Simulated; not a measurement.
# S6Ir2, PBE: a self-consistent calculation at fixed positions

Program: an electronic-structure code (development build), plane waves with its own PAW datasets. The cell is a crystal's, with a point defect. It was generated, and needn't be a real material.

## Input

Lengths are in Å, energies in eV and positions fractional. Keys for the starting density, mixing and convergence are left out.

```yaml
crystal:
  lattice:
    - [6.579156, -0.007125, 0.020783]
    - [-3.295749, 5.650021, -0.000853]
    - [0.011864, 0.006288, 3.752281]
  atoms:
    - { symbol: S, position: [0.399994, 0.306149, 0.293026] }
    - { symbol: S, position: [0.115669, 0.403229, 0.735871] }
    - { symbol: S, position: [0.657877, 0.055259, 0.203013] }
    - { symbol: S, position: [0.615657, 0.672192, 0.704927] }
    - { symbol: Ir, position: [0.884195, 0.634465, 0.275725] }
    - { symbol: S, position: [0.285031, 0.884621, 0.727787] }
    - { symbol: S, position: [0.301483, 0.649778, 0.218237] }
    - { symbol: Ir, position: [0.663387, 0.342825, 0.757703] }
kpoints:
  mp_grid: { grid: [3, 3, 5], shift: [0.5, 0.5, 0.0] }
magnetization:
  spin_polarized: true
  magnetic_field: 10.12
scf:
  occupations: { method: fermi_dirac }
hamiltonian:
  pseudopotentials: { kind: paw }
  xc: pbe
basis:
  ecutwfc: 420
```

## Result

- Free energy: -29275.7108 eV per cell, -3659.4638 eV per atom (its zero depends on the PAW datasets)
- Energy extrapolated to zero smearing: -29275.6045 eV per cell
- Valence electrons: 70
- k-points at the start of the run: 23
- Spin: collinear, with every site's spin moment under 0.01 μB

Electrons near each atom are the smooth valence density's integral over a sphere (radii in Å: S 1.32, Ir 1.40). The spheres may overlap, only waves up to 11 Å⁻¹ are summed, and the values aren't ionic charges.

| Atom | Electrons |
|---|---|
| S 1 | 5.26 |
| S 2 | 5.19 |
| S 3 | 5.15 |
| S 4 | 5.33 |
| Ir 5 | 15.83 |
| S 6 | 5.15 |
| S 7 | 5.32 |
| Ir 8 | 16.10 |

Long-wave Fourier components of the smooth valence density, as its integral over the cell times exp(-iG·r), in electrons:

| h k l | d, Å | Re | Im |
|---|---|---|---|
| 1 -1 0 | 5.690 | -9.16 | -20.0 |
| 1 0 0 | 5.679 | -5.47 | 14.1 |
| 0 1 0 | 5.646 | -19.9 | 1.07 |
| 0 0 1 | 3.752 | -2.35 | 0.27 |
| 2 -1 0 | 3.289 | 15.0 | -2.77 |
| 1 -2 0 | 3.270 | -0.95 | 6.98 |
| 1 1 0 | 3.264 | -0.88 | 2.15 |
| 1 0 1 | 3.141 | -2.15 | -9.07 |
| 1 -1 1 | 3.138 | -2.71 | -1.04 |
| 0 1 1 | 3.130 | 14.2 | -1.97 |
| 1 -1 -1 | 3.127 | -1.41 | 5.59 |
| 1 0 -1 | 3.120 | -0.02 | 8.91 |
| 0 1 -1 | 3.120 | -10.5 | -1.26 |
| 2 -2 0 | 2.845 | -14.1 | 3.43 |

This state isn't known to be the ground state.
